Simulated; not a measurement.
# F4Cl4Sb4, PBE: a self-consistent calculation at fixed positions

Program: an electronic-structure code (development build), plane waves with its own PAW datasets. The cell is a known structure type with other elements put in, then strained and with its atoms displaced. It was generated, and needn't be a real material.

## Input

Lengths are in Å, energies in eV and positions fractional. Keys for the starting density, mixing and convergence are left out.

```yaml
crystal:
  lattice:
    - [6.058918, -0.112499, -0.015915]
    - [-0.080159, 4.420761, 0.01461]
    - [-0.026332, 0.033925, 10.442775]
  atoms:
    - { symbol: F, position: [0.39783, 0.258259, 0.505366] }
    - { symbol: F, position: [0.101975, 0.717189, 0.024146] }
    - { symbol: F, position: [0.871191, 0.289122, 0.972002] }
    - { symbol: F, position: [0.582861, 0.732145, 0.495717] }
    - { symbol: Cl, position: [0.395813, 0.287095, 0.85207] }
    - { symbol: Cl, position: [0.125567, 0.768147, 0.343176] }
    - { symbol: Cl, position: [0.881752, 0.190102, 0.616747] }
    - { symbol: Cl, position: [0.596138, 0.729499, 0.145394] }
    - { symbol: Sb, position: [0.215526, 0.226736, 0.075722] }
    - { symbol: Sb, position: [0.322747, 0.768293, 0.616072] }
    - { symbol: Sb, position: [0.737766, 0.224482, 0.41154] }
    - { symbol: Sb, position: [0.778248, 0.753807, 0.906907] }
kpoints:
  mp_grid: { grid: [3, 4, 2], shift: [0.5, 0.0, 0.5] }
magnetization:
  spin_polarized: false
scf:
  occupations: { method: cold, width: 0.032 }
  lower_state_search: "off"
hamiltonian:
  pseudopotentials: { kind: paw }
  xc: pbe
basis:
  ecutwfc: 420
```

## Result

- Free energy: -33488.7802 eV per cell, -2790.7317 eV per atom (its zero depends on the PAW datasets)
- Energy extrapolated to zero smearing: -33488.7800 eV per cell
- Valence electrons: 116
- k-points at the start of the run: 12
- Spin: not polarised

Electrons near each atom are the smooth valence density's integral over a sphere (radii in Å: F 0.96, Cl 1.28, Sb 1.40). The spheres may overlap, only waves up to 11 Å⁻¹ are summed, and the values aren't ionic charges.

| Atom | Electrons |
|---|---|
| F 1 | 6.64 |
| F 2 | 6.67 |
| F 3 | 6.66 |
| F 4 | 6.70 |
| Cl 5 | 6.14 |
| Cl 6 | 6.10 |
| Cl 7 | 6.24 |
| Cl 8 | 6.12 |
| Sb 9 | 12.69 |
| Sb 10 | 12.81 |
| Sb 11 | 12.78 |
| Sb 12 | 12.74 |

Long-wave Fourier components of the smooth valence density, as its integral over the cell times exp(-iG·r), in electrons:

| h k l | d, Å | Re | Im |
|---|---|---|---|
| 0 0 1 | 10.443 | 1.01 | 2.43 |
| 1 0 0 | 6.056 | -3.82 | 1.00 |
| 1 0 -1 | 5.250 | 18.5 | 1.77 |
| 1 0 1 | 5.227 | 18.1 | -5.46 |
| 0 0 2 | 5.221 | 38.7 | -0.10 |
| 0 1 0 | 4.418 | 1.75 | 0.96 |
| 0 1 1 | 4.079 | -11.7 | 1.06 |
| 0 1 -1 | 4.060 | 1.54 | 1.82 |
| 1 0 -2 | 3.964 | 28.9 | -0.18 |
| 1 0 2 | 3.945 | -27.2 | 7.06 |
| 1 -1 0 | 3.633 | 0.25 | 3.71 |
| 1 1 0 | 3.509 | 2.43 | -3.74 |
| 0 0 3 | 3.481 | 3.69 | 1.12 |
| 1 -1 -1 | 3.440 | 23.5 | -6.80 |

This state isn't known to be the ground state.
